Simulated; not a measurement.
# Ir4Dy4Si3B, PBE: a self-consistent calculation at fixed positions

Program: an electronic-structure code (development build), plane waves with its own PAW datasets. The cell is a crystal's, with a point defect. It was generated, and needn't be a real material.

## Input

Lengths are in Å, energies in eV and positions fractional. Keys for the starting density, mixing and convergence are left out.

```yaml
crystal:
  lattice:
    - [6.781623, 0.092658, -0.110735]
    - [0.056993, 4.217731, 0.016864]
    - [-0.120835, 0.029917, 7.143269]
  atoms:
    - { symbol: Ir, position: [0.15354, 0.259289, 0.059722] }
    - { symbol: Ir, position: [0.339492, 0.749911, 0.55901] }
    - { symbol: Ir, position: [0.66256, 0.246983, 0.434394] }
    - { symbol: Ir, position: [0.843417, 0.752299, 0.925368] }
    - { symbol: Dy, position: [0.001968, 0.244739, 0.677825] }
    - { symbol: Dy, position: [0.486958, 0.757399, 0.184905] }
    - { symbol: Dy, position: [0.504158, 0.255776, 0.80881] }
    - { symbol: Dy, position: [0.99367, 0.735151, 0.313792] }
    - { symbol: Si, position: [0.26205, 0.250499, 0.369083] }
    - { symbol: Si, position: [0.23099, 0.762513, 0.864656] }
    - { symbol: B, position: [0.764328, 0.242663, 0.136966] }
    - { symbol: Si, position: [0.742912, 0.735101, 0.63472] }
kpoints:
  mp_grid: { grid: [3, 4, 3], shift: [0.0, 0.0, 0.5] }
magnetization:
  spin_polarized: false
scf:
  occupations: { method: fermi_dirac }
  lower_state_search: "off"
hamiltonian:
  pseudopotentials: { kind: paw }
  xc: pbe
basis:
  ecutwfc: 420
```

## Result

- Free energy: -92219.2720 eV per cell, -7684.9393 eV per atom (its zero depends on the PAW datasets)
- Energy extrapolated to zero smearing: -92217.8449 eV per cell
- Valence electrons: 163
- k-points at the start of the run: 19
- Spin: not polarised

Electrons near each atom are the smooth valence density's integral over a sphere (radii in Å: Ir 1.40, Dy 1.40, Si 1.40, B 1.15). The spheres may overlap, only waves up to 11 Å⁻¹ are summed, and the values aren't ionic charges.

| Atom | Electrons |
|---|---|
| Ir 1 | 16.09 |
| Ir 2 | 16.16 |
| Ir 3 | 16.04 |
| Ir 4 | 16.10 |
| Dy 5 | 18.19 |
| Dy 6 | 18.05 |
| Dy 7 | 18.08 |
| Dy 8 | 18.10 |
| Si 9 | 3.83 |
| Si 10 | 3.78 |
| B 11 | 2.45 |
| Si 12 | 4.01 |

Long-wave Fourier components of the smooth valence density, as its integral over the cell times exp(-iG·r), in electrons:

| h k l | d, Å | Re | Im |
|---|---|---|---|
| 0 0 1 | 7.140 | -2.15 | 1.11 |
| 1 0 0 | 6.777 | 1.35 | -0.80 |
| 1 0 -1 | 5.000 | 3.55 | -1.22 |
| 1 0 1 | 4.835 | 0.55 | -0.61 |
| 0 1 0 | 4.216 | -1.05 | 0.05 |
| 0 1 1 | 3.645 | 28.8 | 1.34 |
| 1 1 0 | 3.625 | -0.01 | 0.32 |
| 0 1 -1 | 3.617 | -28.8 | -0.12 |
| 0 0 2 | 3.570 | -8.04 | 0.30 |
| 1 -1 0 | 3.537 | -2.76 | 0.80 |
| 2 0 0 | 3.388 | 30.5 | 2.33 |
| 1 1 -1 | 3.246 | -27.7 | -0.61 |
| 1 1 1 | 3.219 | -29.1 | 1.57 |
| 1 0 -2 | 3.203 | 23.5 | -1.72 |

This state isn't known to be the ground state.
